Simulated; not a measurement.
# PdK2Cl6, r2SCAN: a self-consistent calculation at fixed positions

Program: an electronic-structure code (development build), plane waves with its own PAW datasets. The cell is a known structure type with other elements put in, at an estimated volume. It was generated, and needn't be a real material.

## Input

Lengths are in Å, energies in eV and positions fractional. Keys for the starting density, mixing and convergence are left out.

```yaml
crystal:
  lattice:
    - [0.0, 4.82118679, 4.82118679]
    - [4.82118679, 0.0, 4.82118679]
    - [4.82118679, 4.82118679, 0.0]
  atoms:
    - { symbol: Pd, position: [0.0, 0.0, 0.0] }
    - { symbol: K, position: [0.25, 0.25, 0.25] }
    - { symbol: K, position: [0.75, 0.75, 0.75] }
    - { symbol: Cl, position: [0.76346, 0.23654, 0.23654] }
    - { symbol: Cl, position: [0.23654, 0.76346, 0.23654] }
    - { symbol: Cl, position: [0.23654, 0.76346, 0.76346] }
    - { symbol: Cl, position: [0.76346, 0.23654, 0.76346] }
    - { symbol: Cl, position: [0.23654, 0.23654, 0.76346] }
    - { symbol: Cl, position: [0.76346, 0.76346, 0.23654] }
kpoints:
  mp_grid: { grid: [3, 3, 3], shift: [0.0, 0.0, 0.0] }
magnetization:
  spin_polarized: false
scf:
  occupations: { method: fermi_dirac }
  lower_state_search: "off"
hamiltonian:
  pseudopotentials: { kind: paw }
  xc: r2scan
basis:
  ecutwfc: 500
```

## Result

- Free energy: -16584.3024 eV per cell, -1842.7003 eV per atom (its zero depends on the PAW datasets)
- Energy extrapolated to zero smearing: -16584.3023 eV per cell
- Valence electrons: 78
- k-points at the start of the run: 4
- Spin: not polarised

Electrons near each atom are the smooth valence density's integral over a sphere (radii in Å: Pd 1.40, K 1.40, Cl 1.28). The spheres may overlap, only waves up to 11 Å⁻¹ are summed, and the values aren't ionic charges.

| Atom | Electrons |
|---|---|
| Pd 1 | 17.69 |
| K 2 | 7.80 |
| K 3 | 7.80 |
| Cl 4 | 6.24 |
| Cl 5 | 6.24 |
| Cl 6 | 6.24 |
| Cl 7 | 6.24 |
| Cl 8 | 6.24 |
| Cl 9 | 6.24 |

Long-wave Fourier components of the smooth valence density, as its integral over the cell times exp(-iG·r), in electrons:

| h k l | d, Å | Re | Im |
|---|---|---|---|
| 0 0 1 | 5.567 | 18.4 | 0.00 |
| 0 1 0 | 5.567 | 18.4 | 0.00 |
| 1 0 0 | 5.567 | 18.4 | 0.00 |
| 1 1 1 | 5.567 | 18.4 | 0.00 |
| 0 1 1 | 4.821 | 11.9 | 0.00 |
| 1 0 1 | 4.821 | 11.9 | 0.00 |
| 1 1 0 | 4.821 | 11.9 | 0.00 |
| 0 1 -1 | 3.409 | 15.5 | 0.00 |
| 1 0 -1 | 3.409 | 15.5 | 0.00 |
| 1 1 2 | 3.409 | 15.5 | 0.00 |
| 1 2 1 | 3.409 | 15.5 | 0.00 |
| 1 -1 0 | 3.409 | 15.5 | 0.00 |
| 2 1 1 | 3.409 | 15.5 | 0.00 |
| 0 1 2 | 2.907 | 10.6 | 0.00 |

This state isn't known to be the ground state.
